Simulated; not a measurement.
# Ag2La2Sb4, r2SCAN: a self-consistent calculation at fixed positions

Program: an electronic-structure code (development build), plane waves with its own PAW datasets. The cell is strained, with displaced atoms. It was generated, and needn't be a real material.

## Input

Lengths are in Å, energies in eV and positions fractional. Keys for the starting density, mixing and convergence are left out.

```yaml
crystal:
  lattice:
    - [4.396114, -0.000165, 0.002982]
    - [-0.000165, 4.403234, 0.002303]
    - [0.007379, 0.0057, 10.910775]
  atoms:
    - { symbol: Ag, position: [0.659529, 0.170376, 0.978853] }
    - { symbol: Ag, position: [0.262956, 0.727772, 0.003842] }
    - { symbol: La, position: [0.15193, 0.283108, 0.758472] }
    - { symbol: La, position: [0.7833, 0.772617, 0.1979] }
    - { symbol: Sb, position: [0.232993, 0.21238, 0.306291] }
    - { symbol: Sb, position: [0.693706, 0.7733, 0.701051] }
    - { symbol: Sb, position: [0.769052, 0.219289, 0.485444] }
    - { symbol: Sb, position: [0.272538, 0.767978, 0.51178] }
kpoints:
  mp_grid: { grid: [4, 4, 2], shift: [0.0, 0.0, 0.0] }
magnetization:
  spin_polarized: false
scf:
  occupations: { method: gaussian, width: 0.0271 }
  lower_state_search: "off"
hamiltonian:
  pseudopotentials: { kind: paw }
  xc: r2scan
basis:
  ecutwfc: 500
```

## Result

- Free energy: -53734.3874 eV per cell, -6716.7984 eV per atom (its zero depends on the PAW datasets)
- Energy extrapolated to zero smearing: -53734.3859 eV per cell
- Valence electrons: 120
- k-points at the start of the run: 20
- Spin: not polarised

Electrons near each atom are the smooth valence density's integral over a sphere (radii in Å: Ag 1.40, La 1.40, Sb 1.40). The spheres may overlap, only waves up to 11 Å⁻¹ are summed, and the values aren't ionic charges.

| Atom | Electrons |
|---|---|
| Ag 1 | 18.07 |
| Ag 2 | 18.08 |
| La 3 | 8.25 |
| La 4 | 8.21 |
| Sb 5 | 13.28 |
| Sb 6 | 13.31 |
| Sb 7 | 13.15 |
| Sb 8 | 13.17 |

Long-wave Fourier components of the smooth valence density, as its integral over the cell times exp(-iG·r), in electrons:

| h k l | d, Å | Re | Im |
|---|---|---|---|
| 0 0 1 | 10.911 | 2.61 | 2.49 |
| 0 0 2 | 5.455 | 23.6 | 0.97 |
| 0 1 0 | 4.403 | 12.7 | 2.11 |
| 1 0 0 | 4.396 | -7.45 | -2.00 |
| 0 1 1 | 4.085 | -7.99 | 1.61 |
| 0 1 -1 | 4.082 | 9.23 | 5.73 |
| 1 0 1 | 4.080 | -17.7 | -3.86 |
| 1 0 -1 | 4.076 | 2.32 | 3.58 |
| 0 0 3 | 3.637 | 19.6 | 0.48 |
| 0 1 2 | 3.428 | 27.1 | 4.53 |
| 1 0 2 | 3.425 | -2.13 | -1.70 |
| 0 1 -2 | 3.425 | -17.3 | 0.21 |
| 1 0 -2 | 3.421 | -18.1 | -3.23 |
| 1 -1 0 | 3.111 | -19.3 | 11.0 |

This state isn't known to be the ground state.
